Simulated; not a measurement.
# RhSi12, a composed functional: a self-consistent calculation at fixed positions

Program: an electronic-structure code (development build), plane waves with its own PAW datasets. The cell is a known structure type with other elements put in, at an estimated volume. It was generated, and needn't be a real material.

## Input

Lengths are in Å, energies in eV and positions fractional. Keys for the starting density, mixing and convergence are left out.

```yaml
crystal:
  lattice:
    - [0.0, 4.61474724, 4.61474724]
    - [4.61474724, 0.0, 4.61474724]
    - [4.61474724, 4.61474724, 0.0]
  atoms:
    - { symbol: Rh, position: [0.0, 0.0, 0.0] }
    - { symbol: Si, position: [0.8412, 0.5, 0.5] }
    - { symbol: Si, position: [0.8412, 0.5, 0.1588] }
    - { symbol: Si, position: [0.5, 0.8412, 0.1588] }
    - { symbol: Si, position: [0.5, 0.8412, 0.5] }
    - { symbol: Si, position: [0.1588, 0.5, 0.5] }
    - { symbol: Si, position: [0.5, 0.1588, 0.5] }
    - { symbol: Si, position: [0.5, 0.1588, 0.8412] }
    - { symbol: Si, position: [0.1588, 0.5, 0.8412] }
    - { symbol: Si, position: [0.1588, 0.8412, 0.5] }
    - { symbol: Si, position: [0.5, 0.5, 0.8412] }
    - { symbol: Si, position: [0.5, 0.5, 0.1588] }
    - { symbol: Si, position: [0.8412, 0.1588, 0.5] }
kpoints:
  mp_grid: { grid: [4, 4, 4], shift: [0.0, 0.0, 0.0] }
magnetization:
  spin_polarized: false
scf:
  occupations: { method: fermi_dirac }
  lower_state_search: "off"
hamiltonian:
  pseudopotentials: { kind: paw }
  xc: { exchange: { rpw86: 0.36, b88: 0.64 }, correlation: lyp }
basis:
  ecutwfc: 420
```

## Result

- Free energy: -14118.1060 eV per cell, -1086.0082 eV per atom (its zero depends on the PAW datasets)
- Energy extrapolated to zero smearing: -14117.8878 eV per cell
- Valence electrons: 65
- k-points at the start of the run: 8
- Spin: not polarised

Electrons near each atom are the smooth valence density's integral over a sphere (radii in Å: Rh 1.40, Si 1.40). The spheres may overlap, only waves up to 11 Å⁻¹ are summed, and the values aren't ionic charges.

| Atom | Electrons |
|---|---|
| Rh 1 | 15.83 |
| Si 2 | 4.33 |
| Si 3 | 4.33 |
| Si 4 | 4.33 |
| Si 5 | 4.33 |
| Si 6 | 4.33 |
| Si 7 | 4.33 |
| Si 8 | 4.33 |
| Si 9 | 4.33 |
| Si 10 | 4.33 |
| Si 11 | 4.33 |
| Si 12 | 4.33 |
| Si 13 | 4.33 |

Long-wave Fourier components of the smooth valence density, as its integral over the cell times exp(-iG·r), in electrons:

| h k l | d, Å | Re | Im |
|---|---|---|---|
| 0 0 1 | 5.329 | 7.16 | 0.00 |
| 0 1 0 | 5.329 | 7.16 | 0.00 |
| 1 0 0 | 5.329 | 7.16 | 0.00 |
| 1 1 1 | 5.329 | 7.16 | 0.00 |
| 0 1 1 | 4.615 | 13.1 | 0.00 |
| 1 0 1 | 4.615 | 13.1 | 0.00 |
| 1 1 0 | 4.615 | 13.1 | 0.00 |
| 0 1 -1 | 3.263 | 6.96 | 0.00 |
| 1 0 -1 | 3.263 | 6.96 | 0.00 |
| 1 1 2 | 3.263 | 6.96 | 0.00 |
| 1 2 1 | 3.263 | 6.96 | 0.00 |
| 1 -1 0 | 3.263 | 6.96 | 0.00 |
| 2 1 1 | 3.263 | 6.96 | 0.00 |
| 0 1 2 | 2.783 | 12.8 | 0.00 |

This state isn't known to be the ground state.
